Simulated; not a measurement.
# Na2Cl2O4H4, a composed functional: a self-consistent calculation at fixed positions

Program: an electronic-structure code (development build), plane waves with its own PAW datasets. The cell is a known structure type with other elements put in, at an estimated volume. It was generated, and needn't be a real material.

## Input

Lengths are in Å, energies in eV and positions fractional. Keys for the starting density, mixing and convergence are left out.

```yaml
crystal:
  lattice:
    - [5.952558, 0.0, 0.0]
    - [0.0, 3.717708, 0.0]
    - [-2.587951, 0.0, 6.00684]
  atoms:
    - { symbol: Na, position: [0.31163, 0.25, 0.13384] }
    - { symbol: Na, position: [0.68837, 0.75, 0.86616] }
    - { symbol: Cl, position: [0.2465, 0.75, 0.4404] }
    - { symbol: Cl, position: [0.7535, 0.25, 0.5596] }
    - { symbol: O, position: [0.0995, 0.75, 0.9196] }
    - { symbol: O, position: [0.9005, 0.25, 0.0804] }
    - { symbol: H, position: [0.1131, 0.75, 0.781] }
    - { symbol: H, position: [0.8869, 0.25, 0.219] }
    - { symbol: O, position: [0.5752, 0.75, 0.1665] }
    - { symbol: O, position: [0.4248, 0.25, 0.8335] }
    - { symbol: H, position: [0.7117, 0.75, 0.3033] }
    - { symbol: H, position: [0.2883, 0.25, 0.6967] }
kpoints:
  mp_grid: { grid: [4, 5, 3], shift: [0.0, 0.5, 0.5] }
magnetization:
  spin_polarized: false
scf:
  occupations: { method: fermi_dirac }
  lower_state_search: "off"
hamiltonian:
  pseudopotentials: { kind: paw }
  xc: { exchange: { b88: 0.22, pbe: 0.78 }, correlation: pbe }
basis:
  ecutwfc: 420
```

## Result

- Free energy: -7464.6487 eV per cell, -622.0541 eV per atom (its zero depends on the PAW datasets)
- Energy extrapolated to zero smearing: -7464.4516 eV per cell
- Valence electrons: 60
- k-points at the start of the run: 21
- Spin: not polarised

Electrons near each atom are the smooth valence density's integral over a sphere (radii in Å: Na 1.40, Cl 1.28, O 0.95, H 0.66). The spheres may overlap, only waves up to 11 Å⁻¹ are summed, and the values aren't ionic charges.

| Atom | Electrons |
|---|---|
| Na 1 | 8.47 |
| Na 2 | 8.47 |
| Cl 3 | 6.04 |
| Cl 4 | 6.04 |
| O 5 | 5.64 |
| O 6 | 5.64 |
| H 7 | 1.13 |
| H 8 | 1.13 |
| O 9 | 5.66 |
| O 10 | 5.66 |
| H 11 | 1.13 |
| H 12 | 1.13 |

Long-wave Fourier components of the smooth valence density, as its integral over the cell times exp(-iG·r), in electrons:

| h k l | d, Å | Re | Im |
|---|---|---|---|
| 0 0 1 | 6.007 | 15.2 | 0.00 |
| 1 0 0 | 5.467 | -5.89 | 0.00 |
| 1 0 -1 | 5.193 | 4.23 | 0.00 |
| 1 0 1 | 3.425 | -5.38 | 0.00 |
| 1 0 -2 | 3.225 | 7.81 | 0.00 |
| 0 1 1 | 3.161 | -3.93 | 0.00 |
| 0 1 -1 | 3.161 | 3.93 | 0.00 |
| 1 1 0 | 3.074 | -4.48 | 0.00 |
| 1 -1 0 | 3.074 | 4.48 | 0.00 |
| 1 1 -1 | 3.023 | -4.23 | 0.00 |
| 1 -1 -1 | 3.023 | 4.23 | 0.00 |
| 0 0 2 | 3.003 | 2.25 | 0.00 |
| 2 0 -1 | 2.970 | 0.16 | 0.00 |
| 2 0 0 | 2.733 | -8.34 | 0.00 |

This state isn't known to be the ground state.
